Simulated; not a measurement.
# Ir2Ga2, PBE0: a self-consistent calculation at fixed positions

Program: an electronic-structure code (development build), plane waves with its own PAW datasets. The cell is strained, with displaced atoms. It was generated, and needn't be a real material.

## Input

Lengths are in Å, energies in eV and positions fractional. Keys for the starting density, mixing and convergence are left out.

```yaml
crystal:
  lattice:
    - [3.078865, 0.08067, -3.055204]
    - [0.037221, 2.958795, -0.04345]
    - [3.060951, -0.006229, 3.03729]
  atoms:
    - { symbol: Ir, position: [0.024814, 0.410685, 0.540819] }
    - { symbol: Ir, position: [0.428462, 0.454534, 0.012617] }
    - { symbol: Ga, position: [0.97733, 0.056565, 0.963013] }
    - { symbol: Ga, position: [0.543092, 0.995203, 0.47806] }
kpoints:
  mp_grid: { grid: [3, 4, 3], shift: [0, 0, 0] }
magnetization:
  spin_polarized: false
scf:
  occupations: { method: fermi_dirac }
hamiltonian:
  pseudopotentials: { kind: paw }
  xc: pbe0
basis:
  ecutwfc: 420
```

## Result

The hybrid ran on the mesh above. Its free energy and density were then corrected to a 4×6×4 mesh, by adding the change that a PBE run showed between the two meshes.

- Free energy: -31435.7191 eV per cell, -7858.9298 eV per atom (its zero depends on the PAW datasets)
- Valence electrons: 60
- k-points at the start of the run: 19
- Spin: not polarised

Electrons near each atom are the smooth valence density's integral over a sphere (radii in Å: Ir 1.40, Ga 1.40). The spheres may overlap, only waves up to 11 Å⁻¹ are summed, and the values aren't ionic charges.

| Atom | Electrons |
|---|---|
| Ir 1 | 16.45 |
| Ir 2 | 16.28 |
| Ga 3 | 13.02 |
| Ga 4 | 12.47 |

Long-wave Fourier components of the smooth valence density, as its integral over the cell times exp(-iG·r), in electrons:

| h k l | d, Å | Re | Im |
|---|---|---|---|
| 1 0 0 | 4.335 | 1.43 | -3.36 |
| 0 0 1 | 4.312 | 0.20 | 3.28 |
| 1 0 1 | 3.069 | -1.27 | 2.58 |
| 1 0 -1 | 3.045 | -1.33 | -10.7 |
| 0 1 0 | 2.957 | -0.31 | -11.0 |
| 1 1 0 | 2.487 | -1.38 | 2.37 |
| 0 1 -1 | 2.442 | -3.33 | -0.67 |
| 0 1 1 | 2.435 | -0.12 | -1.59 |
| 1 -1 0 | 2.401 | 1.17 | 12.4 |
| 2 0 0 | 2.167 | 23.6 | 1.36 |
| 1 1 1 | 2.156 | 26.2 | 4.27 |
| 0 0 2 | 2.156 | 25.6 | 1.10 |
| 1 1 -1 | 2.153 | 22.9 | 2.76 |
| 1 -1 1 | 2.104 | 22.1 | -0.94 |

This state isn't known to be the ground state.
